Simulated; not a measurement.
# Zn7Se8, r2SCAN: a self-consistent calculation at fixed positions

Program: an electronic-structure code (development build), plane waves with its own PAW datasets. The cell is a crystal's, with a point defect. It was generated, and needn't be a real material.

## Input

Lengths are in Å, energies in eV and positions fractional. Keys for the starting density, mixing and convergence are left out.

```yaml
crystal:
  lattice:
    - [0.0, 5.75043233, 5.75043233]
    - [5.75043233, 0.0, 5.75043233]
    - [5.75043233, 5.75043233, 0.0]
  atoms:
    - { symbol: Zn, position: [0.0, 0.0, 0.5] }
    - { symbol: Zn, position: [0.0, 0.5, 0.0] }
    - { symbol: Zn, position: [0.0, 0.5, 0.5] }
    - { symbol: Zn, position: [0.5, 0.0, 0.0] }
    - { symbol: Zn, position: [0.5, 0.0, 0.5] }
    - { symbol: Zn, position: [0.5, 0.5, 0.0] }
    - { symbol: Zn, position: [0.5, 0.5, 0.5] }
    - { symbol: Se, position: [0.130679907, 0.130679907, 0.130679907], spin: 0.25 }
    - { symbol: Se, position: [0.130679907, 0.130679907, 0.607960279], spin: 0.25 }
    - { symbol: Se, position: [0.130679907, 0.607960279, 0.130679907], spin: 0.25 }
    - { symbol: Se, position: [0.125, 0.625, 0.625] }
    - { symbol: Se, position: [0.607960279, 0.130679907, 0.130679907], spin: 0.25 }
    - { symbol: Se, position: [0.625, 0.125, 0.625] }
    - { symbol: Se, position: [0.625, 0.625, 0.125] }
    - { symbol: Se, position: [0.625, 0.625, 0.625] }
kpoints:
  mp_grid: { grid: [3, 3, 3], shift: [0.0, 0.0, 0.0] }
magnetization:
  spin_polarized: true
scf:
  occupations: { method: gaussian, width: 0.0546 }
hamiltonian:
  pseudopotentials: { kind: paw }
  xc: r2scan
basis:
  ecutwfc: 500
total_charge: -1
```

## Result

- Free energy: -67108.9622 eV per cell, -4473.9308 eV per atom (its zero depends on the PAW datasets)
- Energy extrapolated to zero smearing: -67108.9562 eV per cell
- Valence electrons: 213
- k-points at the start of the run: 4
- Spin: collinear

Electrons near each atom are the smooth valence density's integral over a sphere (radii in Å: Zn 1.40, Se 1.40). The spheres may overlap, only waves up to 11 Å⁻¹ are summed, and the values aren't ionic charges. The spin moments are the program's own, from other spheres that don't overlap.

| Atom | Electrons | Spin moment, μB |
|---|---|---|
| Zn 1 | 11.27 | 0.00 |
| Zn 2 | 11.27 | 0.00 |
| Zn 3 | 11.27 | 0.00 |
| Zn 4 | 11.27 | 0.00 |
| Zn 5 | 11.27 | 0.00 |
| Zn 6 | 11.27 | 0.00 |
| Zn 7 | 11.22 | 0.00 |
| Se 8 | 15.08 | 0.15 |
| Se 9 | 15.08 | 0.15 |
| Se 10 | 15.08 | 0.15 |
| Se 11 | 15.15 | 0.01 |
| Se 12 | 15.08 | 0.15 |
| Se 13 | 15.15 | 0.01 |
| Se 14 | 15.15 | 0.01 |
| Se 15 | 15.15 | 0.01 |

Long-wave Fourier components of the smooth valence density, as its integral over the cell times exp(-iG·r), in electrons:

| h k l | d, Å | Re | Im |
|---|---|---|---|
| 0 0 1 | 6.640 | -12.9 | -2.38 |
| 0 1 0 | 6.640 | -12.9 | -2.38 |
| 1 0 0 | 6.640 | -12.9 | -2.38 |
| 1 1 1 | 6.640 | -12.9 | 2.38 |
| 0 1 1 | 5.750 | -14.6 | 0.00 |
| 1 0 1 | 5.750 | -14.6 | 0.00 |
| 1 1 0 | 5.750 | -14.6 | 0.00 |
| 0 1 -1 | 4.066 | -9.23 | 0.00 |
| 1 0 -1 | 4.066 | -9.23 | 0.00 |
| 1 1 2 | 4.066 | -9.23 | 0.00 |
| 1 -1 0 | 4.066 | -9.23 | 0.00 |
| 1 2 1 | 4.066 | -9.23 | 0.00 |
| 2 1 1 | 4.066 | -9.23 | 0.00 |
| 0 1 2 | 3.468 | -9.35 | 0.89 |

This state isn't known to be the ground state.
